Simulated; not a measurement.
# BaMgCl2O5, r2SCAN: a self-consistent calculation at fixed positions

Program: an electronic-structure code (development build), plane waves with its own PAW datasets. The cell is a known structure type with other elements put in, at an estimated volume. It was generated, and needn't be a real material.

## Input

Lengths are in Å, energies in eV and positions fractional. Keys for the starting density, mixing and convergence are left out.

```yaml
crystal:
  lattice:
    - [0.0, 5.769509, 0.0]
    - [3.768108, 0.0, 0.0]
    - [1.884054, 2.884755, -5.66864]
  atoms:
    - { symbol: Ba, position: [0.0, 0.0, 0.0] }
    - { symbol: Mg, position: [0.5, 0.5, 0.0] }
    - { symbol: Cl, position: [0.7029, 0.2029, 0.5942] }
    - { symbol: Cl, position: [0.2971, 0.7971, 0.4058] }
    - { symbol: O, position: [0.112, 0.352, 0.296] }
    - { symbol: O, position: [0.592, 0.352, 0.296] }
    - { symbol: O, position: [0.888, 0.648, 0.704] }
    - { symbol: O, position: [0.408, 0.648, 0.704] }
    - { symbol: O, position: [0.5, 0.0, 0.0] }
kpoints:
  mp_grid: { grid: [4, 5, 3], shift: [0.0, 0.5, 0.0] }
magnetization:
  spin_polarized: false
scf:
  occupations: { method: fermi_dirac }
  lower_state_search: "off"
hamiltonian:
  pseudopotentials: { kind: paw }
  xc: r2scan
basis:
  ecutwfc: 500
```

## Result

- Free energy: -12890.4473 eV per cell, -1432.2719 eV per atom (its zero depends on the PAW datasets)
- Energy extrapolated to zero smearing: -12890.3108 eV per cell
- Valence electrons: 64
- k-points at the start of the run: 31
- Spin: not polarised

Electrons near each atom are the smooth valence density's integral over a sphere (radii in Å: Ba 1.40, Mg 1.40, Cl 1.28, O 0.95). The spheres may overlap, only waves up to 11 Å⁻¹ are summed, and the values aren't ionic charges.

| Atom | Electrons |
|---|---|
| Ba 1 | 7.34 |
| Mg 2 | 9.98 |
| Cl 3 | 5.84 |
| Cl 4 | 5.84 |
| O 5 | 5.43 |
| O 6 | 5.43 |
| O 7 | 5.43 |
| O 8 | 5.43 |
| O 9 | 5.65 |

Long-wave Fourier components of the smooth valence density, as its integral over the cell times exp(-iG·r), in electrons:

| h k l | d, Å | Re | Im |
|---|---|---|---|
| 0 0 1 | 5.669 | 5.67 | 0.00 |
| 1 0 0 | 5.142 | -11.5 | 0.00 |
| 1 0 1 | 5.142 | -11.5 | 0.00 |
| 0 1 0 | 3.576 | -7.48 | 0.00 |
| 0 1 1 | 3.576 | -7.48 | 0.00 |
| 1 0 2 | 3.161 | -1.57 | 0.00 |
| 1 0 -1 | 3.161 | -1.57 | 0.00 |
| 1 1 1 | 3.155 | 0.43 | 0.00 |
| 1 -1 0 | 3.155 | 0.43 | 0.00 |
| 2 0 1 | 2.885 | 3.60 | 0.00 |
| 0 0 2 | 2.834 | 2.46 | 0.00 |
| 1 1 0 | 2.757 | 9.92 | 0.00 |
| 1 1 2 | 2.757 | 9.92 | 0.00 |
| 1 -1 1 | 2.757 | 9.92 | 0.00 |

This state isn't known to be the ground state.
